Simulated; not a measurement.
# NbF6Cs2, LDA: a self-consistent calculation at fixed positions

Program: an electronic-structure code (development build), plane waves with its own PAW datasets. The cell matches entry 4030278 of the Crystallography Open Database, at 0.991 times its volume per atom.

## Input

Lengths are in Å, energies in eV and positions fractional. Keys for the starting density, mixing and convergence are left out.

```yaml
crystal:
  lattice:
    - [3.173658, 5.496933, 0.0]
    - [-3.173658, 5.496933, 0.0]
    - [0.0, 0.0, 4.986679]
  atoms:
    - { symbol: Nb, position: [0.0, 0.0, 0.0] }
    - { symbol: F, position: [0.136, 0.728, 0.2] }
    - { symbol: F, position: [0.136, 0.136, 0.2] }
    - { symbol: F, position: [0.728, 0.136, 0.2] }
    - { symbol: F, position: [0.864, 0.272, 0.8] }
    - { symbol: F, position: [0.272, 0.864, 0.8] }
    - { symbol: F, position: [0.864, 0.864, 0.8] }
    - { symbol: Cs, position: [0.33333, 0.33334, 0.69] }
    - { symbol: Cs, position: [0.66667, 0.66666, 0.31] }
kpoints:
  mp_grid: { grid: [4, 4, 4], shift: [0.0, 0.0, 0.5] }
magnetization:
  spin_polarized: false
scf:
  occupations: { method: fermi_dirac }
  lower_state_search: "off"
hamiltonian:
  pseudopotentials: { kind: paw }
  xc: lda
basis:
  ecutwfc: 420
```

## Result

- Free energy: -20222.4409 eV per cell, -2246.9379 eV per atom (its zero depends on the PAW datasets)
- Energy extrapolated to zero smearing: -20222.3323 eV per cell
- Valence electrons: 73
- k-points at the start of the run: 10
- Spin: not polarised

Electrons near each atom are the smooth valence density's integral over a sphere (radii in Å: Nb 1.40, F 0.96, Cs 1.40). The spheres may overlap, only waves up to 11 Å⁻¹ are summed, and the values aren't ionic charges.

| Atom | Electrons |
|---|---|
| Nb 1 | 14.14 |
| F 2 | 6.81 |
| F 3 | 6.81 |
| F 4 | 6.81 |
| F 5 | 6.81 |
| F 6 | 6.81 |
| F 7 | 6.81 |
| Cs 8 | 6.67 |
| Cs 9 | 6.67 |

Long-wave Fourier components of the smooth valence density, as its integral over the cell times exp(-iG·r), in electrons:

| h k l | d, Å | Re | Im |
|---|---|---|---|
| 0 1 0 | 5.497 | 19.5 | 0.00 |
| 1 0 0 | 5.497 | 19.5 | 0.00 |
| 1 1 0 | 5.497 | 19.5 | 0.00 |
| 0 0 1 | 4.987 | 17.5 | 0.00 |
| 0 1 1 | 3.693 | 14.8 | 0.00 |
| 0 1 -1 | 3.693 | 13.1 | 0.00 |
| 1 0 1 | 3.693 | 14.8 | 0.00 |
| 1 0 -1 | 3.693 | 13.1 | 0.00 |
| 1 1 1 | 3.693 | 13.1 | 0.00 |
| 1 1 -1 | 3.693 | 14.8 | 0.00 |
| 1 2 0 | 3.174 | 6.15 | 0.00 |
| 1 -1 0 | 3.174 | 6.15 | 0.00 |
| 2 1 0 | 3.174 | 6.15 | 0.00 |
| 0 2 0 | 2.748 | -9.24 | 0.00 |

This state isn't known to be the ground state.
